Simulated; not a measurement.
# Ti3I, a composed functional: a self-consistent calculation at fixed positions

Program: an electronic-structure code (development build), plane waves with its own PAW datasets. The cell is a known structure type with other elements put in, at an estimated volume. It was generated, and needn't be a real material.

## Input

Lengths are in Å, energies in eV and positions fractional. Keys for the starting density, mixing and convergence are left out.

```yaml
crystal:
  lattice:
    - [4.269478, 0.0, 0.0]
    - [0.0, 4.269478, 0.0]
    - [0.0, 0.0, 4.292326]
  atoms:
    - { symbol: Ti, position: [0.0, 0.5, 0.5] }
    - { symbol: Ti, position: [0.5, 0.0, 0.5] }
    - { symbol: I, position: [0.0, 0.0, 0.0] }
    - { symbol: Ti, position: [0.5, 0.5, 0.0] }
kpoints:
  mp_grid: { grid: [4, 4, 4], shift: [0.0, 0.0, 0.0] }
magnetization:
  spin_polarized: false
scf:
  occupations: { method: cold, width: 0.227 }
  lower_state_search: "off"
hamiltonian:
  pseudopotentials: { kind: paw }
  xc: { exchange: rpw86, correlation: lda }
basis:
  ecutwfc: 420
```

## Result

- Free energy: -15255.5595 eV per cell, -3813.8899 eV per atom (its zero depends on the PAW datasets)
- Energy extrapolated to zero smearing: -15255.5540 eV per cell
- Valence electrons: 53
- k-points at the start of the run: 18
- Spin: not polarised

Electrons near each atom are the smooth valence density's integral over a sphere (radii in Å: Ti 1.40, I 1.40). The spheres may overlap, only waves up to 11 Å⁻¹ are summed, and the values aren't ionic charges.

| Atom | Electrons |
|---|---|
| Ti 1 | 10.89 |
| Ti 2 | 10.89 |
| I 3 | 15.25 |
| Ti 4 | 10.89 |

Long-wave Fourier components of the smooth valence density, as its integral over the cell times exp(-iG·r), in electrons:

| h k l | d, Å | Re | Im |
|---|---|---|---|
| 0 0 1 | 4.292 | 3.40 | 0.00 |
| 0 1 0 | 4.269 | 3.40 | 0.00 |
| 1 0 0 | 4.269 | 3.40 | 0.00 |
| 0 1 1 | 3.027 | 2.87 | 0.00 |
| 0 1 -1 | 3.027 | 2.87 | 0.00 |
| 1 0 1 | 3.027 | 2.87 | 0.00 |
| 1 0 -1 | 3.027 | 2.87 | 0.00 |
| 1 1 0 | 3.019 | 2.87 | 0.00 |
| 1 -1 0 | 3.019 | 2.87 | 0.00 |
| 1 1 1 | 2.469 | 26.9 | 0.00 |
| 1 1 -1 | 2.469 | 26.9 | 0.00 |
| 1 -1 1 | 2.469 | 26.9 | 0.00 |
| 1 -1 -1 | 2.469 | 26.9 | 0.00 |
| 0 0 2 | 2.146 | 23.0 | 0.00 |

This state isn't known to be the ground state.
